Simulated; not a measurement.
# Pt2In4, r2SCAN: a self-consistent calculation at fixed positions

Program: an electronic-structure code (development build), plane waves with its own PAW datasets. The cell is strained, with displaced atoms. It was generated, and needn't be a real material.

## Input

Lengths are in Å, energies in eV and positions fractional. Keys for the starting density, mixing and convergence are left out.

```yaml
crystal:
  lattice:
    - [-3.051386, 0.138567, 3.179759]
    - [3.10212, -0.144785, 3.230493]
    - [-0.283352, 6.46787, -0.006218]
  atoms:
    - { symbol: Pt, position: [0.995961, 0.0023, 0.991699] }
    - { symbol: Pt, position: [0.498605, 0.497669, 0.493034] }
    - { symbol: In, position: [0.000489, 0.48861, 0.246739] }
    - { symbol: In, position: [0.503293, 0.014204, 0.738471] }
    - { symbol: In, position: [0.993047, 0.506, 0.752309] }
    - { symbol: In, position: [0.488228, 0.99628, 0.258913] }
kpoints:
  mp_grid: { grid: [4, 4, 3], shift: [0.5, 0.0, 0.0] }
magnetization:
  spin_polarized: false
scf:
  occupations: { method: fermi_dirac }
  lower_state_search: "off"
hamiltonian:
  pseudopotentials: { kind: paw }
  xc: r2scan
basis:
  ecutwfc: 500
```

## Result

- Free energy: -47524.1696 eV per cell, -7920.6949 eV per atom (its zero depends on the PAW datasets)
- Energy extrapolated to zero smearing: -47524.1264 eV per cell
- Valence electrons: 88
- k-points at the start of the run: 24
- Spin: not polarised

Electrons near each atom are the smooth valence density's integral over a sphere (radii in Å: Pt 1.40, In 1.40). The spheres may overlap, only waves up to 11 Å⁻¹ are summed, and the values aren't ionic charges.

| Atom | Electrons |
|---|---|
| Pt 1 | 17.18 |
| Pt 2 | 17.23 |
| In 3 | 11.57 |
| In 4 | 11.56 |
| In 5 | 11.57 |
| In 6 | 11.56 |

Long-wave Fourier components of the smooth valence density, as the integral over the cell of the density times exp(-iG·r), in electrons:

| h k l | d, Å | Re | Im |
|---|---|---|---|
| 0 0 1 | 6.448 | -1.05 | 0.12 |
| 0 1 0 | 4.468 | -0.01 | -1.40 |
| 1 0 0 | 4.397 | 0.01 | 0.11 |
| 0 1 -1 | 3.791 | 24.6 | -1.16 |
| 1 0 1 | 3.745 | 26.1 | 1.70 |
| 0 1 1 | 3.564 | 23.7 | 1.20 |
| 1 0 -1 | 3.530 | 27.5 | -0.74 |
| 0 0 2 | 3.224 | -8.76 | 1.88 |
| 1 1 0 | 3.205 | -8.66 | -0.10 |
| 1 -1 0 | 3.067 | -8.44 | -0.59 |
| 1 -1 1 | 2.872 | 1.91 | 0.65 |
| 1 1 -1 | 2.871 | 2.63 | -0.26 |
| 1 1 1 | 2.869 | -1.27 | -0.08 |
| 0 1 -2 | 2.700 | 0.21 | 0.37 |

This state isn't known to be the ground state.
